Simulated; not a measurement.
# Pb2Tl4Zr2S8, r2SCAN: a self-consistent calculation at fixed positions

Program: an electronic-structure code (development build), plane waves with its own PAW datasets. The cell is a slab in vacuum. It was generated, and needn't be a real material.

## Input

Lengths are in Å, energies in eV and positions fractional. Keys for the starting density, mixing and convergence are left out.

```yaml
crystal:
  lattice:
    - [8.936334, 0.0, 0.0]
    - [2.171585, 6.649367, 0.0]
    - [0.0, 0.0, 19.608426]
  atoms:
    - { symbol: Pb, position: [0.961373, 0.744599, 0.046349] }
    - { symbol: Pb, position: [0.576719, 0.383975, 0.332272] }
    - { symbol: Tl, position: [0.418482, 0.809837, 0.042579] }
    - { symbol: Tl, position: [0.224871, 0.841611, 0.235835] }
    - { symbol: Tl, position: [0.083509, 0.38788, 0.324438] }
    - { symbol: Tl, position: [0.315525, 0.336547, 0.137569] }
    - { symbol: Zr, position: [0.67162, 0.904221, 0.242491] }
    - { symbol: Zr, position: [0.811298, 0.31021, 0.146321] }
    - { symbol: S, position: [0.843824, 0.108106, 0.270658] }
    - { symbol: S, position: [0.559588, 0.601926, 0.190183] }
    - { symbol: S, position: [0.693008, 0.070229, 0.116564] }
    - { symbol: S, position: [0.979672, 0.557506, 0.180791] }
    - { symbol: S, position: [0.748708, 0.666762, 0.363163] }
    - { symbol: S, position: [0.427439, 0.118607, 0.272915] }
    - { symbol: S, position: [0.756066, 0.456727, 0.004584] }
    - { symbol: S, position: [0.104765, 0.092552, 0.105474] }
kpoints:
  mp_grid: { grid: [2, 3, 1], shift: [0.0, 0.0, 0.0] }
magnetization:
  spin_polarized: false
scf:
  occupations: { method: fermi_dirac, width: 0.0312 }
  lower_state_search: "off"
hamiltonian:
  pseudopotentials: { kind: paw }
  xc: r2scan
basis:
  ecutwfc: 500
```

## Result

- Free energy: -85323.8230 eV per cell, -5332.7389 eV per atom (its zero depends on the PAW datasets)
- Energy extrapolated to zero smearing: -85323.8230 eV per cell
- Valence electrons: 152
- k-points at the start of the run: 4
- Spin: not polarised

Electrons near each atom are the smooth valence density's integral over a sphere (radii in Å: Pb 1.40, Tl 1.40, Zr 1.40, S 1.32). The spheres may overlap, only waves up to 11 Å⁻¹ are summed, and the values aren't ionic charges.

| Atom | Electrons |
|---|---|
| Pb 1 | 11.72 |
| Pb 2 | 11.80 |
| Tl 3 | 11.10 |
| Tl 4 | 11.14 |
| Tl 5 | 11.12 |
| Tl 6 | 11.16 |
| Zr 7 | 9.88 |
| Zr 8 | 9.80 |
| S 9 | 5.35 |
| S 10 | 5.28 |
| S 11 | 5.42 |
| S 12 | 5.26 |
| S 13 | 5.15 |
| S 14 | 5.42 |
| S 15 | 5.06 |
| S 16 | 5.21 |

Long-wave Fourier components of the smooth valence density, as its integral over the cell times exp(-iG·r), in electrons:

| h k l | d, Å | Re | Im |
|---|---|---|---|
| 0 0 1 | 19.608 | 44.1 | -109 |
| 0 0 2 | 9.804 | -31.9 | -29.0 |
| 1 0 0 | 8.495 | -1.78 | 12.1 |
| 1 0 1 | 7.795 | 11.7 | 3.01 |
| 1 0 -1 | 7.795 | -1.81 | -4.20 |
| 0 1 0 | 6.649 | -8.72 | -0.47 |
| 0 0 3 | 6.536 | 14.0 | -3.10 |
| 1 0 2 | 6.420 | 0.73 | -5.14 |
| 1 0 -2 | 6.420 | 12.3 | 5.31 |
| 0 1 1 | 6.297 | -3.13 | 16.0 |
| 0 1 -1 | 6.297 | 13.9 | 7.73 |
| 1 1 0 | 6.264 | -2.63 | -4.30 |
| 1 1 1 | 5.967 | 3.95 | -1.37 |
| 1 1 -1 | 5.967 | 2.20 | -5.80 |

This state isn't known to be the ground state.
